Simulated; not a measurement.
# Cs2Cl6Sn, PBE: a self-consistent calculation at fixed positions

Program: an electronic-structure code (development build), plane waves with its own PAW datasets. The cell is strained, with displaced atoms. It was generated, and needn't be a real material.

## Input

Lengths are in Å, energies in eV and positions fractional. Keys for the starting density, mixing and convergence are left out.

```yaml
crystal:
  lattice:
    - [0.03017, 5.162688, 5.062303]
    - [5.170409, 0.043516, 5.048957]
    - [5.23052, 5.209453, -0.016595]
  atoms:
    - { symbol: Cs, position: [0.295912, 0.252164, 0.215884] }
    - { symbol: Cs, position: [0.732758, 0.74822, 0.784346] }
    - { symbol: Cl, position: [0.730234, 0.250755, 0.204843] }
    - { symbol: Cl, position: [0.236984, 0.756424, 0.25634] }
    - { symbol: Cl, position: [0.230945, 0.776428, 0.748553] }
    - { symbol: Cl, position: [0.763954, 0.259561, 0.740752] }
    - { symbol: Cl, position: [0.238624, 0.244681, 0.749792] }
    - { symbol: Cl, position: [0.816694, 0.734646, 0.243031] }
    - { symbol: Sn, position: [0.010516, 0.039928, 0.984038] }
kpoints:
  mp_grid: { grid: [3, 3, 3], shift: [0.5, 0.5, 0.5] }
magnetization:
  spin_polarized: false
scf:
  occupations: { method: fermi_dirac }
  lower_state_search: "off"
hamiltonian:
  pseudopotentials: { kind: paw }
  xc: pbe
basis:
  ecutwfc: 420
```

## Result

- Free energy: -23855.1974 eV per cell, -2650.5775 eV per atom (its zero depends on the PAW datasets)
- Energy extrapolated to zero smearing: -23855.1974 eV per cell
- Valence electrons: 74
- k-points at the start of the run: 14
- Spin: not polarised

Electrons near each atom are the smooth valence density's integral over a sphere (radii in Å: Cs 1.40, Cl 1.28, Sn 1.40). The spheres may overlap, only waves up to 11 Å⁻¹ are summed, and the values aren't ionic charges.

| Atom | Electrons |
|---|---|
| Cs 1 | 6.70 |
| Cs 2 | 6.69 |
| Cl 3 | 6.31 |
| Cl 4 | 6.19 |
| Cl 5 | 6.19 |
| Cl 6 | 6.21 |
| Cl 7 | 6.33 |
| Cl 8 | 6.20 |
| Sn 9 | 12.39 |

Long-wave Fourier components of the smooth valence density, as the integral over the cell of the density times exp(-iG·r), in electrons:

| h k l | d, Å | Re | Im |
|---|---|---|---|
| 0 0 1 | 5.979 | 15.7 | 1.37 |
| 1 1 1 | 5.953 | 16.7 | -2.00 |
| 1 0 0 | 5.908 | 12.9 | -1.00 |
| 0 1 0 | 5.887 | 11.6 | -2.75 |
| 0 1 1 | 5.185 | 10.7 | -1.80 |
| 1 0 1 | 5.164 | 9.40 | 2.67 |
| 1 1 0 | 5.064 | 10.4 | -1.41 |
| 1 1 2 | 3.691 | 9.33 | -4.80 |
| 1 0 -1 | 3.633 | 8.27 | -0.45 |
| 1 -1 0 | 3.627 | 7.88 | -3.24 |
| 0 1 -1 | 3.616 | 7.51 | -5.07 |
| 2 1 1 | 3.615 | 8.55 | 0.96 |
| 1 2 1 | 3.612 | 8.10 | -6.39 |
| 0 1 2 | 3.139 | 3.01 | -0.91 |

This state isn't known to be the ground state.
